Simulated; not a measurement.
# Ge4Te4I4, a composed functional: a self-consistent calculation at fixed positions

Program: an electronic-structure code (development build), plane waves with its own PAW datasets. The cell is a known structure type with other elements put in, at an estimated volume. It was generated, and needn't be a real material.

## Input

Lengths are in Å, energies in eV and positions fractional. Keys for the starting density, mixing and convergence are left out.

```yaml
crystal:
  lattice:
    - [8.574842, 0.0, 0.0]
    - [0.0, 4.068565, 0.0]
    - [0.0, 0.0, 10.264573]
  atoms:
    - { symbol: Ge, position: [0.1183, 0.25, 0.1285] }
    - { symbol: Ge, position: [0.3817, 0.75, 0.6285] }
    - { symbol: Ge, position: [0.6183, 0.25, 0.3715] }
    - { symbol: Ge, position: [0.8817, 0.75, 0.8715] }
    - { symbol: Te, position: [0.8346, 0.25, 0.0482] }
    - { symbol: Te, position: [0.6654, 0.75, 0.5482] }
    - { symbol: Te, position: [0.3346, 0.25, 0.4518] }
    - { symbol: Te, position: [0.1654, 0.75, 0.9518] }
    - { symbol: I, position: [0.5156, 0.25, 0.8265] }
    - { symbol: I, position: [0.9844, 0.75, 0.3265] }
    - { symbol: I, position: [0.0156, 0.25, 0.6735] }
    - { symbol: I, position: [0.4844, 0.75, 0.1735] }
kpoints:
  mp_grid: { grid: [2, 5, 2], shift: [0.0, 0.0, 0.5] }
magnetization:
  spin_polarized: false
scf:
  occupations: { method: fermi_dirac, width: 0.0267 }
  lower_state_search: "off"
hamiltonian:
  pseudopotentials: { kind: paw }
  xc: { exchange: r2scan, correlation: pbesol }
basis:
  ecutwfc: 500
```

## Result

- Free energy: -75400.1686 eV per cell, -6283.3474 eV per atom (its zero depends on the PAW datasets)
- Energy extrapolated to zero smearing: -75400.1596 eV per cell
- Valence electrons: 188
- k-points at the start of the run: 6
- Spin: not polarised

Electrons near each atom are the smooth valence density's integral over a sphere (radii in Å: Ge 1.40, Te 1.40, I 1.40). The spheres may overlap, only waves up to 11 Å⁻¹ are summed, and the values aren't ionic charges.

| Atom | Electrons |
|---|---|
| Ge 1 | 12.74 |
| Ge 2 | 12.74 |
| Ge 3 | 12.74 |
| Ge 4 | 12.74 |
| Te 5 | 14.13 |
| Te 6 | 14.13 |
| Te 7 | 14.13 |
| Te 8 | 14.13 |
| I 9 | 15.08 |
| I 10 | 15.08 |
| I 11 | 15.08 |
| I 12 | 15.08 |

Long-wave Fourier components of the smooth valence density, as its integral over the cell times exp(-iG·r), in electrons:

| h k l | d, Å | Re | Im |
|---|---|---|---|
| 1 0 1 | 6.581 | 25.1 | 0.00 |
| 1 0 -1 | 6.581 | 25.1 | 0.00 |
| 0 0 2 | 5.132 | 8.57 | 0.00 |
| 1 0 2 | 4.404 | -11.2 | 0.00 |
| 1 0 -2 | 4.404 | 11.2 | 0.00 |
| 2 0 0 | 4.287 | 31.1 | 0.00 |
| 2 0 1 | 3.956 | -11.1 | 0.00 |
| 2 0 -1 | 3.956 | 11.1 | 0.00 |
| 0 1 1 | 3.782 | -1.76 | 0.00 |
| 0 1 -1 | 3.782 | 1.76 | 0.00 |
| 1 1 1 | 3.461 | 17.1 | 0.00 |
| 1 1 -1 | 3.461 | 17.1 | 0.00 |
| 1 -1 1 | 3.461 | -17.1 | 0.00 |
| 1 -1 -1 | 3.461 | -17.1 | 0.00 |

This state isn't known to be the ground state.
